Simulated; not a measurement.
# Te3CePb2, PBE: a self-consistent calculation at fixed positions

Program: an electronic-structure code (development build), plane waves with its own PAW datasets. The cell is a known structure type with other elements put in, then strained and with its atoms displaced. It was generated, and needn't be a real material.

## Input

Lengths are in Å, energies in eV and positions fractional. Keys for the starting density, mixing and convergence are left out.

```yaml
crystal:
  lattice:
    - [2.68731, 4.626475, -0.020136]
    - [-2.687316, 4.626479, 0.018215]
    - [-0.061291, -0.001773, 8.609892]
  atoms:
    - { symbol: Te, position: [0.353178, 0.321566, 0.654409] }
    - { symbol: Te, position: [0.69226, 0.651087, 0.341159] }
    - { symbol: Te, position: [0.03808, 0.958356, 0.513455] }
    - { symbol: Ce, position: [0.972205, 0.042618, 0.986468] }
    - { symbol: Pb, position: [0.30932, 0.360447, 0.226408] }
    - { symbol: Pb, position: [0.655976, 0.661472, 0.750772] }
kpoints:
  mp_grid: { grid: [4, 4, 2], shift: [0.0, 0.0, 0.5] }
magnetization:
  spin_polarized: false
scf:
  occupations: { method: cold, width: 0.1543 }
  lower_state_search: "off"
hamiltonian:
  pseudopotentials: { kind: paw }
  xc: pbe
basis:
  ecutwfc: 420
```

## Result

- Free energy: -51327.3583 eV per cell, -8554.5597 eV per atom (its zero depends on the PAW datasets)
- Energy extrapolated to zero smearing: -51327.3203 eV per cell
- Valence electrons: 88
- k-points at the start of the run: 16
- Spin: not polarised

Electrons near each atom are the smooth valence density's integral over a sphere (radii in Å: Te 1.40, Ce 1.40, Pb 1.40). The spheres may overlap, only waves up to 11 Å⁻¹ are summed, and the values aren't ionic charges.

| Atom | Electrons |
|---|---|
| Te 1 | 13.97 |
| Te 2 | 13.96 |
| Te 3 | 13.94 |
| Ce 4 | 9.19 |
| Pb 5 | 11.95 |
| Pb 6 | 11.96 |

Long-wave Fourier components of the smooth valence density, as its integral over the cell times exp(-iG·r), in electrons:

| h k l | d, Å | Re | Im |
|---|---|---|---|
| 0 0 1 | 8.609 | -18.9 | 2.04 |
| 0 1 0 | 4.647 | -5.59 | 0.94 |
| 1 0 0 | 4.647 | -2.05 | -0.95 |
| 1 1 0 | 4.627 | -1.97 | -0.10 |
| 0 0 2 | 4.305 | -10.0 | -3.86 |
| 1 0 -1 | 4.111 | 0.92 | 4.66 |
| 0 1 1 | 4.110 | 1.81 | -1.01 |
| 1 1 -1 | 4.076 | 0.35 | -3.55 |
| 1 1 1 | 4.075 | 1.24 | 2.97 |
| 0 1 -1 | 4.069 | -0.30 | -9.07 |
| 1 0 1 | 4.068 | 1.00 | -0.71 |
| 1 0 -2 | 3.178 | 43.4 | -4.32 |
| 0 1 2 | 3.177 | 10.3 | -0.39 |
| 1 1 -2 | 3.152 | 7.44 | 1.05 |

This state isn't known to be the ground state.
